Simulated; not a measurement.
# Ni4, LDA: a self-consistent calculation at fixed positions

Program: an electronic-structure code (development build), plane waves with its own PAW datasets. The cell is a known structure type with other elements put in, at an estimated volume, with no exact symmetry. It was generated, and needn't be a real material.

## Input

Lengths are in Å, energies in eV and positions fractional. Keys for the starting density, mixing and convergence are left out.

```yaml
crystal:
  lattice:
    - [-1.769232, 1.796966, 3.534834]
    - [1.740031, -1.777551, 3.510526]
    - [1.793625, 1.826252, -0.002446]
  atoms:
    - { symbol: Ni, position: [0.961609, 0.045538, 0.075298], spin: 1.67, spin_axis: [0.0, 0.0, 1.0] }
    - { symbol: Ni, position: [0.015193, 0.5177, 0.594409], spin: 1.67, spin_axis: [0.86603, 0.0, 0.5] }
    - { symbol: Ni, position: [0.457084, 0.023659, 0.551151], spin: 1.67, spin_axis: [0.86603, 0.0, -0.5] }
    - { symbol: Ni, position: [0.489276, 0.534959, 0.839982], spin: 1.67, spin_axis: [0.0, 0.0, -1.0] }
kpoints:
  mp_grid: { grid: [5, 5, 7], shift: [0.0, 0.0, 0.5] }
magnetization:
  noncollinear: true
  spin_orbit: false
scf:
  occupations: { method: fermi_dirac }
hamiltonian:
  pseudopotentials: { kind: paw }
  xc: lda
basis:
  ecutwfc: 420
```

## Result

The moments were held by a constraint that the input above leaves out: spin_locking {"lock_directions": true}.

- Free energy: -23092.4530 eV per cell, -5773.1133 eV per atom (its zero depends on the PAW datasets)
- Energy extrapolated to zero smearing: -23092.2858 eV per cell
- Valence electrons: 72
- k-points at the start of the run: 88
- Spin: spinor wavefunctions, with every site's spin moment under 0.01 μB

Electrons near each atom are the smooth valence density's integral over a sphere (radii in Å: Ni 1.38). The spheres may overlap, only waves up to 11 Å⁻¹ are summed, and the values aren't ionic charges.

| Atom | Electrons |
|---|---|
| Ni 1 | 17.83 |
| Ni 2 | 17.95 |
| Ni 3 | 17.93 |
| Ni 4 | 17.97 |

Long-wave Fourier components of the smooth valence density, as its integral over the cell times exp(-iG·r), in electrons:

| h k l | d, Å | Re | Im |
|---|---|---|---|
| 1 0 0 | 4.101 | 0.08 | -2.92 |
| 0 1 0 | 4.063 | -0.33 | -1.56 |
| 1 1 0 | 3.522 | 0.23 | -1.64 |
| 0 0 1 | 2.559 | -4.38 | 15.8 |
| 1 -1 0 | 2.504 | -1.11 | 4.49 |
| 1 0 1 | 2.185 | 8.11 | -5.87 |
| 0 1 -1 | 2.181 | 6.10 | 15.9 |
| 1 0 -1 | 2.158 | 1.29 | 17.1 |
| 0 1 1 | 2.150 | -1.21 | -17.6 |
| 2 1 0 | 2.134 | -0.50 | 10.5 |
| 1 2 0 | 2.118 | -0.39 | -2.70 |
| 1 1 -1 | 2.073 | 33.7 | 3.27 |
| 1 1 1 | 2.068 | 34.3 | -7.06 |
| 2 0 0 | 2.050 | 39.6 | 9.82 |
